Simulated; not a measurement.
# Sn4Hf4MgPbF6, a composed functional: a self-consistent calculation at fixed positions

Program: an electronic-structure code (development build), plane waves with its own PAW datasets. The cell is a stack of two films. It was generated, and needn't be a real material.

## Input

Lengths are in Å, energies in eV and positions fractional. Keys for the starting density, mixing and convergence are left out.

```yaml
crystal:
  lattice:
    - [5.615339, 0.002594, -0.090964]
    - [0.002669, 5.568958, -0.044869]
    - [-0.163165, -0.078292, 9.884208]
  atoms:
    - { symbol: Sn, position: [0.325771, 0.30856, 0.509716] }
    - { symbol: Sn, position: [0.65318, 0.780365, 0.392555] }
    - { symbol: Sn, position: [0.168132, 0.627521, 0.206375] }
    - { symbol: Sn, position: [0.85231, 0.090905, 0.089578] }
    - { symbol: Hf, position: [0.655906, 0.622711, 0.082628] }
    - { symbol: Hf, position: [0.35932, 0.11634, 0.213669] }
    - { symbol: Hf, position: [0.848313, 0.310229, 0.398881] }
    - { symbol: Hf, position: [0.157215, 0.802884, 0.502477] }
    - { symbol: Mg, position: [0.988336, 0.856488, 0.857874] }
    - { symbol: Pb, position: [0.466894, 0.334877, 0.852161] }
    - { symbol: F, position: [0.812293, 0.558081, 0.805636] }
    - { symbol: F, position: [0.354622, 0.375047, 0.662865] }
    - { symbol: F, position: [0.300671, 0.686266, 0.913189] }
    - { symbol: F, position: [0.153103, 0.144999, 0.914283] }
    - { symbol: F, position: [0.118151, 0.899813, 0.691316] }
    - { symbol: F, position: [0.675371, 0.042753, 0.794012] }
kpoints:
  mp_grid: { grid: [3, 3, 2], shift: [0.0, 0.5, 0.0] }
magnetization:
  spin_polarized: false
scf:
  occupations: { method: gaussian, width: 0.0279 }
  lower_state_search: "off"
hamiltonian:
  pseudopotentials: { kind: paw }
  xc: { exchange: r2scan, correlation: pbesol }
basis:
  ecutwfc: 500
```

## Result

- Free energy: -105901.1232 eV per cell, -6618.8202 eV per atom (its zero depends on the PAW datasets)
- Energy extrapolated to zero smearing: -105901.1210 eV per cell
- Valence electrons: 226
- k-points at the start of the run: 10
- Spin: not polarised

Electrons near each atom are the smooth valence density's integral over a sphere (radii in Å: Sn 1.40, Hf 1.40, Mg 1.40, Pb 1.40, F 0.96). The spheres may overlap, only waves up to 11 Å⁻¹ are summed, and the values aren't ionic charges.

| Atom | Electrons |
|---|---|
| Sn 1 | 13.95 |
| Sn 2 | 12.39 |
| Sn 3 | 12.39 |
| Sn 4 | 12.38 |
| Hf 5 | 23.78 |
| Hf 6 | 23.78 |
| Hf 7 | 23.80 |
| Hf 8 | 24.03 |
| Mg 9 | 9.90 |
| Pb 10 | 12.26 |
| F 11 | 6.74 |
| F 12 | 7.22 |
| F 13 | 6.78 |
| F 14 | 6.80 |
| F 15 | 6.85 |
| F 16 | 6.78 |

Long-wave Fourier components of the smooth valence density, as its integral over the cell times exp(-iG·r), in electrons:

| h k l | d, Å | Re | Im |
|---|---|---|---|
| 0 0 1 | 9.879 | -2.62 | -28.0 |
| 1 0 0 | 5.613 | -0.82 | -11.5 |
| 0 1 0 | 5.568 | 1.37 | 1.69 |
| 1 0 -1 | 4.950 | -27.4 | 13.8 |
| 0 0 2 | 4.940 | 11.6 | 13.2 |
| 0 1 -1 | 4.884 | 4.60 | 5.51 |
| 0 1 1 | 4.818 | -6.62 | 4.71 |
| 1 0 1 | 4.813 | -8.66 | 27.2 |
| 1 1 0 | 3.954 | 14.9 | -1.39 |
| 1 -1 0 | 3.952 | 12.6 | -32.5 |
| 1 0 -2 | 3.770 | 30.4 | -8.14 |
| 0 1 -2 | 3.725 | -22.8 | 18.7 |
| 1 1 -1 | 3.715 | 20.8 | -25.5 |
| 1 -1 -1 | 3.684 | 23.0 | -12.6 |

This state isn't known to be the ground state.
